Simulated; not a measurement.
# AlP, PBE: a self-consistent calculation at fixed positions

Program: an electronic-structure code (development build), plane waves with its own PAW datasets. The cell is a known structure type with other elements put in, then strained and with its atoms displaced. It was generated, and needn't be a real material.

## Input

Lengths are in Å, energies in eV and positions fractional. Keys for the starting density, mixing and convergence are left out.

```yaml
crystal:
  lattice:
    - [0.020616, 2.890745, 2.813101]
    - [2.804135, 0.032398, 2.801319]
    - [2.77823, 2.853059, 0.058303]
  atoms:
    - { symbol: Al, position: [0.979714, 0.005184, 0.009302] }
    - { symbol: P, position: [0.244204, 0.259075, 0.244551] }
kpoints:
  mp_grid: { grid: [6, 6, 6], shift: [0.5, 0.0, 0.0] }
magnetization:
  spin_polarized: false
scf:
  occupations: { method: fermi_dirac }
  lower_state_search: "off"
hamiltonian:
  pseudopotentials: { kind: paw }
  xc: pbe
basis:
  ecutwfc: 420
```

## Result

- Free energy: -1294.3902 eV per cell, -647.1951 eV per atom (its zero depends on the PAW datasets)
- Energy extrapolated to zero smearing: -1294.3902 eV per cell
- Valence electrons: 8
- k-points at the start of the run: 108
- Spin: not polarised

Electrons near each atom are the smooth valence density's integral over a sphere (radii in Å: Al 1.40, P 1.39). The spheres may overlap, only waves up to 11 Å⁻¹ are summed, and the values aren't ionic charges.

| Atom | Electrons |
|---|---|
| Al 1 | 2.16 |
| P 2 | 4.65 |

Long-wave Fourier components of the smooth valence density, as its integral over the cell times exp(-iG·r), in electrons:

| h k l | d, Å | Re | Im |
|---|---|---|---|
| 1 1 1 | 3.281 | 0.64 | 2.25 |
| 1 0 0 | 3.248 | 0.71 | -2.11 |
| 0 1 0 | 3.231 | 0.50 | -2.18 |
| 0 0 1 | 3.191 | 0.67 | -2.13 |
| 1 0 1 | 2.855 | -1.25 | -0.08 |
| 0 1 1 | 2.781 | -1.17 | 0.02 |
| 1 1 0 | 2.777 | -1.17 | 0.06 |
| 2 1 1 | 2.016 | 0.21 | 0.00 |
| 1 -1 0 | 1.994 | 0.16 | 0.01 |
| 1 1 2 | 1.990 | 0.18 | 0.02 |
| 1 2 1 | 1.982 | 0.17 | -0.01 |
| 0 1 -1 | 1.966 | 0.13 | -0.02 |
| 1 0 -1 | 1.949 | 0.11 | -0.02 |
| 2 1 2 | 1.727 | -0.21 | 0.08 |

This state isn't known to be the ground state.
